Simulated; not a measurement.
# BiRbF6, PBEsol: a self-consistent calculation at fixed positions

Program: an electronic-structure code (development build), plane waves with its own PAW datasets. The cell matches entry 1527498 of the Crystallography Open Database, at 1.014 times its volume per atom.

## Input

Lengths are in Å, energies in eV and positions fractional. Keys for the starting density, mixing and convergence are left out.

```yaml
crystal:
  lattice:
    - [3.873293, 2.236244, 2.641463]
    - [-3.873293, 2.236244, 2.641463]
    - [0.0, -4.472498, 2.641463]
  atoms:
    - { symbol: Bi, position: [0.0, 0.0, 0.0] }
    - { symbol: Rb, position: [0.5, 0.5, 0.5] }
    - { symbol: F, position: [0.716, 0.789, 0.103] }
    - { symbol: F, position: [0.103, 0.716, 0.789] }
    - { symbol: F, position: [0.789, 0.103, 0.716] }
    - { symbol: F, position: [0.284, 0.211, 0.897] }
    - { symbol: F, position: [0.897, 0.284, 0.211] }
    - { symbol: F, position: [0.211, 0.897, 0.284] }
kpoints:
  mp_grid: { grid: [4, 4, 4], shift: [0.0, 0.0, 0.0] }
magnetization:
  spin_polarized: false
scf:
  occupations: { method: fermi_dirac }
  lower_state_search: "off"
hamiltonian:
  pseudopotentials: { kind: paw }
  xc: pbesol
basis:
  ecutwfc: 420
```

## Result

- Free energy: -20261.4942 eV per cell, -2532.6868 eV per atom (its zero depends on the PAW datasets)
- Energy extrapolated to zero smearing: -20261.4942 eV per cell
- Valence electrons: 66
- k-points at the start of the run: 14
- Spin: not polarised

Electrons near each atom are the smooth valence density's integral over a sphere (radii in Å: Bi 1.40, Rb 1.40, F 0.96). The spheres may overlap, only waves up to 11 Å⁻¹ are summed, and the values aren't ionic charges.

| Atom | Electrons |
|---|---|
| Bi 1 | 14.20 |
| Rb 2 | 7.43 |
| F 3 | 6.75 |
| F 4 | 6.75 |
| F 5 | 6.75 |
| F 6 | 6.75 |
| F 7 | 6.75 |
| F 8 | 6.75 |

Long-wave Fourier components of the smooth valence density, as its integral over the cell times exp(-iG·r), in electrons:

| h k l | d, Å | Re | Im |
|---|---|---|---|
| 0 0 1 | 5.120 | 15.5 | 0.00 |
| 0 1 0 | 5.120 | 15.5 | 0.00 |
| 1 0 0 | 5.120 | 15.5 | 0.00 |
| 0 1 -1 | 3.873 | 11.9 | 0.00 |
| 1 0 -1 | 3.873 | 11.9 | 0.00 |
| 1 -1 0 | 3.873 | 11.9 | 0.00 |
| 1 0 1 | 3.412 | 15.9 | 0.00 |
| 0 1 1 | 3.412 | 15.9 | 0.00 |
| 1 1 0 | 3.412 | 15.9 | 0.00 |
| 1 1 -1 | 3.089 | 10.4 | 0.00 |
| 1 -1 1 | 3.089 | 10.4 | 0.00 |
| 1 -1 -1 | 3.089 | 10.4 | 0.00 |
| 1 1 1 | 2.642 | -20.3 | 0.00 |
| 0 0 2 | 2.560 | -5.24 | 0.00 |

This state isn't known to be the ground state.
